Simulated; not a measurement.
# S4Sn4, r2SCAN: a self-consistent calculation at fixed positions

Program: an electronic-structure code (development build), plane waves with its own PAW datasets. The cell matches entry 1527226 of the Crystallography Open Database, at 1.007 times its volume per atom.

## Input

Lengths are in Å, energies in eV and positions fractional. Keys for the starting density, mixing and convergence are left out.

```yaml
crystal:
  lattice:
    - [4.21959998, 0.0, 0.0]
    - [0.0, 11.42599521, 0.0]
    - [0.0, 0.0, 4.10032863]
  atoms:
    - { symbol: S, position: [0.481, 0.8499, 0.25] }
    - { symbol: S, position: [0.519, 0.1501, 0.75] }
    - { symbol: S, position: [0.981, 0.6501, 0.75] }
    - { symbol: S, position: [0.019, 0.3499, 0.25] }
    - { symbol: Sn, position: [0.0765, 0.1232, 0.25] }
    - { symbol: Sn, position: [0.9235, 0.8768, 0.75] }
    - { symbol: Sn, position: [0.5765, 0.3768, 0.75] }
    - { symbol: Sn, position: [0.4235, 0.6232, 0.25] }
kpoints:
  mp_grid: { grid: [4, 2, 5], shift: [0.0, 0.0, 0.5] }
magnetization:
  spin_polarized: false
scf:
  occupations: { method: fermi_dirac }
  lower_state_search: "off"
hamiltonian:
  pseudopotentials: { kind: paw }
  xc: r2scan
basis:
  ecutwfc: 500
```

## Result

- Free energy: -27781.5343 eV per cell, -3472.6918 eV per atom (its zero depends on the PAW datasets)
- Energy extrapolated to zero smearing: -27781.5339 eV per cell
- Valence electrons: 80
- k-points at the start of the run: 18
- Spin: not polarised

Electrons near each atom are the smooth valence density's integral over a sphere (radii in Å: S 1.32, Sn 1.40). The spheres may overlap, only waves up to 11 Å⁻¹ are summed, and the values aren't ionic charges.

| Atom | Electrons |
|---|---|
| S 1 | 5.29 |
| S 2 | 5.29 |
| S 3 | 5.29 |
| S 4 | 5.29 |
| Sn 5 | 12.03 |
| Sn 6 | 12.03 |
| Sn 7 | 12.03 |
| Sn 8 | 12.03 |

Long-wave Fourier components of the smooth valence density, as its integral over the cell times exp(-iG·r), in electrons:

| h k l | d, Å | Re | Im |
|---|---|---|---|
| 0 2 0 | 5.713 | -4.78 | 0.00 |
| 1 1 0 | 3.958 | 16.2 | 0.00 |
| 1 -1 0 | 3.958 | 16.2 | 0.00 |
| 1 2 0 | 3.394 | -15.0 | 0.00 |
| 1 -2 0 | 3.394 | 15.0 | 0.00 |
| 0 2 1 | 3.331 | -23.3 | 0.00 |
| 0 2 -1 | 3.331 | 23.3 | 0.00 |
| 1 0 1 | 2.941 | -15.8 | 0.00 |
| 1 0 -1 | 2.941 | 15.8 | 0.00 |
| 0 4 0 | 2.857 | -38.5 | 0.00 |
| 1 1 1 | 2.848 | -27.0 | 0.00 |
| 1 1 -1 | 2.848 | 27.0 | 0.00 |
| 1 -1 1 | 2.848 | 27.0 | 0.00 |
| 1 -1 -1 | 2.848 | -27.0 | 0.00 |

This state isn't known to be the ground state.
